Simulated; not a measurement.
# As7Zn2, PBE: a self-consistent calculation at fixed positions

Program: an electronic-structure code (development build), plane waves with its own PAW datasets. The cell is a known structure type with other elements put in, then strained and with its atoms displaced. It was generated, and needn't be a real material.

## Input

Lengths are in Å, energies in eV and positions fractional. Keys for the starting density, mixing and convergence are left out.

```yaml
crystal:
  lattice:
    - [0.086247, 4.237395, 0.034223]
    - [7.78395, -1.95649, 0.072261]
    - [2.558098, 0.003912, -6.329194]
  atoms:
    - { symbol: As, position: [0.156338, 0.295009, 0.422874] }
    - { symbol: As, position: [0.826544, 0.712432, 0.5836] }
    - { symbol: As, position: [0.020342, 0.00279, 0.011856] }
    - { symbol: Zn, position: [0.343312, 0.649853, 0.976623] }
    - { symbol: Zn, position: [0.679389, 0.34764, 0.030933] }
    - { symbol: As, position: [0.186333, 0.417896, 0.840747] }
    - { symbol: As, position: [0.811396, 0.582058, 0.178496] }
    - { symbol: As, position: [0.532662, 0.977749, 0.654851] }
    - { symbol: As, position: [0.518564, 0.025221, 0.331496] }
kpoints:
  mp_grid: { grid: [5, 3, 3], shift: [0.0, 0.0, 0.0] }
magnetization:
  spin_polarized: false
scf:
  occupations: { method: fermi_dirac }
  lower_state_search: "off"
hamiltonian:
  pseudopotentials: { kind: paw }
  xc: pbe
basis:
  ecutwfc: 420
```

## Result

- Free energy: -40625.4166 eV per cell, -4513.9352 eV per atom (its zero depends on the PAW datasets)
- Energy extrapolated to zero smearing: -40625.3200 eV per cell
- Valence electrons: 129
- k-points at the start of the run: 23
- Spin: not polarised

Electrons near each atom are the smooth valence density's integral over a sphere (radii in Å: As 1.40, Zn 1.40). The spheres may overlap, only waves up to 11 Å⁻¹ are summed, and the values aren't ionic charges.

| Atom | Electrons |
|---|---|
| As 1 | 13.54 |
| As 2 | 13.56 |
| As 3 | 13.53 |
| Zn 4 | 11.38 |
| Zn 5 | 11.41 |
| As 6 | 14.01 |
| As 7 | 13.97 |
| As 8 | 14.10 |
| As 9 | 14.13 |

Long-wave Fourier components of the smooth valence density, as its integral over the cell times exp(-iG·r), in electrons:

| h k l | d, Å | Re | Im |
|---|---|---|---|
| 0 1 0 | 7.285 | -3.00 | -0.44 |
| 0 0 1 | 6.357 | 10.2 | -2.44 |
| 0 1 1 | 5.992 | -25.5 | -1.29 |
| 1 0 0 | 4.115 | -0.04 | 3.67 |
| 0 1 -1 | 4.106 | -9.89 | -0.38 |
| 1 -1 0 | 4.019 | 0.02 | 4.11 |
| 0 2 1 | 3.817 | 2.51 | -2.47 |
| 0 2 0 | 3.643 | 18.8 | 0.03 |
| 1 0 1 | 3.602 | 18.5 | -4.73 |
| 1 -1 -1 | 3.589 | 20.5 | -3.74 |
| 0 1 2 | 3.403 | 22.6 | -4.93 |
| 1 0 -1 | 3.324 | -2.63 | -3.41 |
| 1 1 0 | 3.263 | -29.6 | 0.19 |
| 1 -1 1 | 3.233 | -14.8 | -1.11 |

This state isn't known to be the ground state.
